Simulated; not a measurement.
# Sb2Pd2, a composed functional: a self-consistent calculation at fixed positions

Program: an electronic-structure code (development build), plane waves with its own PAW datasets. The cell matches entry 1538673 of the Crystallography Open Database, at 0.970 times its volume per atom.

## Input

Lengths are in Å, energies in eV and positions fractional. Keys for the starting density, mixing and convergence are left out.

```yaml
crystal:
  lattice:
    - [4.03472794, 0.0, 0.0]
    - [-2.01736397, 3.4941736, 0.0]
    - [0.0, 0.0, 5.53533823]
  atoms:
    - { symbol: Sb, position: [0.3333, 0.6667, 0.25] }
    - { symbol: Sb, position: [0.6666, 0.3333, 0.75] }
    - { symbol: Pd, position: [0.0, 0.0, 0.0] }
    - { symbol: Pd, position: [0.0, 0.0, 0.5] }
kpoints:
  mp_grid: { grid: [5, 5, 3], shift: [0.0, 0.0, 0.5] }
magnetization:
  spin_polarized: false
scf:
  occupations: { method: methfessel_paxton, width: 0.1347 }
  lower_state_search: "off"
hamiltonian:
  pseudopotentials: { kind: paw }
  xc:
    exchange: { pbe: { weight: 1.0, kappa: 1.016, mu: 0.1603 } }
    correlation: lyp
basis:
  ecutwfc: 420
```

## Result

- Free energy: -26713.7831 eV per cell, -6678.4458 eV per atom (its zero depends on the PAW datasets)
- Energy extrapolated to zero smearing: -26713.7819 eV per cell
- Valence electrons: 66
- k-points at the start of the run: 18
- Spin: not polarised

Electrons near each atom are the smooth valence density's integral over a sphere (radii in Å: Sb 1.40, Pd 1.40). The spheres may overlap, only waves up to 11 Å⁻¹ are summed, and the values aren't ionic charges.

| Atom | Electrons |
|---|---|
| Sb 1 | 13.22 |
| Sb 2 | 13.22 |
| Pd 3 | 17.56 |
| Pd 4 | 17.56 |

Long-wave Fourier components of the smooth valence density, as its integral over the cell times exp(-iG·r), in electrons:

| h k l | d, Å | Re | Im |
|---|---|---|---|
| 1 0 0 | 3.494 | 16.0 | 0.00 |
| 1 -1 0 | 3.494 | 16.0 | 0.00 |
| 0 1 0 | 3.494 | 16.0 | 0.00 |
| 1 0 1 | 2.955 | -15.1 | 0.00 |
| 1 0 -1 | 2.955 | 15.1 | 0.00 |
| 1 -1 1 | 2.955 | 15.1 | 0.00 |
| 1 -1 -1 | 2.955 | -15.1 | 0.00 |
| 0 1 1 | 2.955 | 15.2 | 0.00 |
| 0 1 -1 | 2.955 | -15.2 | 0.00 |
| 0 0 2 | 2.768 | 5.32 | 0.00 |
| 1 0 2 | 2.170 | 23.0 | 0.00 |
| 1 0 -2 | 2.170 | 23.0 | 0.00 |
| 1 -1 2 | 2.170 | 23.0 | 0.00 |
| 1 -1 -2 | 2.170 | 23.0 | 0.00 |

This state isn't known to be the ground state.
